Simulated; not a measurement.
# Be8Sn2Cd2Ga4, PBE: a self-consistent calculation at fixed positions

Program: an electronic-structure code (development build), plane waves with its own PAW datasets. The cell is disordered. It was generated, and needn't be a real material.

## Input

Lengths are in Å, energies in eV and positions fractional. Keys for the starting density, mixing and convergence are left out.

```yaml
crystal:
  lattice:
    - [6.222726, -0.124718, -0.19727]
    - [0.212843, 6.979823, 0.90471]
    - [-0.598171, 0.190058, 5.973252]
  atoms:
    - { symbol: Be, position: [0.929347, 0.260231, 0.238481] }
    - { symbol: Be, position: [0.503703, 0.066959, 0.509533] }
    - { symbol: Be, position: [0.129648, 0.489975, 0.897087] }
    - { symbol: Be, position: [0.479611, 0.936257, 0.045095] }
    - { symbol: Be, position: [0.272413, 0.182504, 0.124947] }
    - { symbol: Be, position: [0.837723, 0.129575, 0.692244] }
    - { symbol: Be, position: [0.839101, 0.004978, 0.061065] }
    - { symbol: Be, position: [0.584874, 0.358107, 0.077501] }
    - { symbol: Sn, position: [0.470947, 0.659478, 0.775486] }
    - { symbol: Sn, position: [0.852827, 0.639311, 0.093835] }
    - { symbol: Cd, position: [0.822192, 0.837913, 0.475348] }
    - { symbol: Cd, position: [0.673449, 0.449555, 0.481268] }
    - { symbol: Ga, position: [0.36242, 0.28786, 0.73452] }
    - { symbol: Ga, position: [0.235981, 0.465693, 0.315878] }
    - { symbol: Ga, position: [0.25907, 0.832873, 0.35233] }
    - { symbol: Ga, position: [0.182817, 0.956689, 0.72878] }
kpoints:
  mp_grid: { grid: [3, 3, 3], shift: [0.5, 0.5, 0.5] }
magnetization:
  spin_polarized: false
scf:
  occupations: { method: fermi_dirac }
  lower_state_search: "off"
hamiltonian:
  pseudopotentials: { kind: paw }
  xc: pbe
basis:
  ecutwfc: 420
```

## Result

- Free energy: -44422.0534 eV per cell, -2776.3783 eV per atom (its zero depends on the PAW datasets)
- Energy extrapolated to zero smearing: -44421.9525 eV per cell
- Valence electrons: 136
- k-points at the start of the run: 14
- Spin: not polarised

Electrons near each atom are the smooth valence density's integral over a sphere (radii in Å: Be 1.31, Sn 1.40, Cd 1.40, Ga 1.40). The spheres may overlap, only waves up to 11 Å⁻¹ are summed, and the values aren't ionic charges.

| Atom | Electrons |
|---|---|
| Be 1 | 1.68 |
| Be 2 | 1.69 |
| Be 3 | 1.66 |
| Be 4 | 1.67 |
| Be 5 | 1.77 |
| Be 6 | 1.65 |
| Be 7 | 1.72 |
| Be 8 | 1.77 |
| Sn 9 | 12.44 |
| Sn 10 | 12.43 |
| Cd 11 | 18.83 |
| Cd 12 | 18.90 |
| Ga 13 | 12.22 |
| Ga 14 | 12.14 |
| Ga 15 | 12.09 |
| Ga 16 | 12.13 |

Long-wave Fourier components of the smooth valence density, as its integral over the cell times exp(-iG·r), in electrons:

| h k l | d, Å | Re | Im |
|---|---|---|---|
| 0 1 0 | 6.952 | -15.9 | 23.6 |
| 1 0 0 | 6.171 | -7.97 | -2.26 |
| 0 0 1 | 5.879 | -33.4 | 1.63 |
| 0 1 1 | 4.887 | 8.68 | 6.30 |
| 1 1 0 | 4.679 | 5.35 | -0.11 |
| 1 0 -1 | 4.574 | -5.67 | 6.62 |
| 1 -1 0 | 4.553 | 26.5 | -22.7 |
| 0 1 -1 | 4.175 | -8.81 | -16.1 |
| 1 -1 -1 | 4.016 | -14.3 | -7.75 |
| 1 0 1 | 3.997 | 13.4 | -25.1 |
| 1 1 1 | 3.670 | -3.76 | 4.79 |
| 1 1 -1 | 3.653 | -23.8 | -12.0 |
| 0 2 0 | 3.476 | 4.48 | 26.1 |
| 1 -1 1 | 3.291 | -6.00 | 22.3 |

This state isn't known to be the ground state.
